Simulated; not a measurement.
# B2Rh3Sm, r2SCAN: a self-consistent calculation at fixed positions

Program: an electronic-structure code (development build), plane waves with its own PAW datasets. The cell is a known structure type with other elements put in, at an estimated volume. It was generated, and needn't be a real material.

## Input

Lengths are in Å, energies in eV and positions fractional. Keys for the starting density, mixing and convergence are left out.

```yaml
crystal:
  lattice:
    - [5.587953, 0.0, 0.0]
    - [-2.793976, 4.839313, 0.0]
    - [0.0, 0.0, 3.025126]
  atoms:
    - { symbol: B, position: [0.3333, 0.6667, 0.0] }
    - { symbol: B, position: [0.6666, 0.3333, 0.0] }
    - { symbol: Rh, position: [0.5, 0.0, 0.5] }
    - { symbol: Rh, position: [0.5, 0.5, 0.5] }
    - { symbol: Rh, position: [0.0, 0.5, 0.5] }
    - { symbol: Sm, position: [0.0, 0.0, 0.0] }
kpoints:
  mp_grid: { grid: [4, 4, 6], shift: [0.0, 0.0, 0.5] }
magnetization:
  spin_polarized: false
scf:
  occupations: { method: cold, width: 0.0996 }
hamiltonian:
  pseudopotentials: { kind: paw }
  xc: r2scan
basis:
  ecutwfc: 500
```

## Result

- Free energy: -27816.2961 eV per cell, -4636.0494 eV per atom (its zero depends on the PAW datasets)
- Energy extrapolated to zero smearing: -27816.3085 eV per cell
- Valence electrons: 73
- k-points at the start of the run: 48 (the crystal's symmetry wasn't imposed)
- Spin: not polarised

Electrons near each atom are the smooth valence density's integral over a sphere (radii in Å: B 1.15, Rh 1.40, Sm 1.40). The spheres may overlap, only waves up to 11 Å⁻¹ are summed, and the values aren't ionic charges.

| Atom | Electrons |
|---|---|
| B 1 | 2.97 |
| B 2 | 2.97 |
| Rh 3 | 16.58 |
| Rh 4 | 16.58 |
| Rh 5 | 16.58 |
| Sm 6 | 13.80 |

Long-wave Fourier components of the smooth valence density, as its integral over the cell times exp(-iG·r), in electrons:

| h k l | d, Å | Re | Im |
|---|---|---|---|
| 0 1 0 | 4.839 | -4.07 | 0.00 |
| 1 0 0 | 4.839 | -4.07 | 0.00 |
| 1 -1 0 | 4.839 | -4.07 | 0.00 |
| 0 0 1 | 3.025 | -20.9 | 0.00 |
| 1 1 0 | 2.794 | 0.21 | 0.00 |
| 1 -2 0 | 2.794 | 0.21 | 0.00 |
| 2 -1 0 | 2.794 | 0.21 | 0.00 |
| 0 1 1 | 2.565 | 15.5 | 0.00 |
| 0 1 -1 | 2.565 | 15.5 | 0.00 |
| 1 0 1 | 2.565 | 15.5 | 0.00 |
| 1 0 -1 | 2.565 | 15.5 | 0.00 |
| 1 -1 1 | 2.565 | 15.5 | 0.00 |
| 1 -1 -1 | 2.565 | 15.5 | 0.00 |
| 0 2 0 | 2.420 | 31.7 | 0.00 |

This state isn't known to be the ground state.
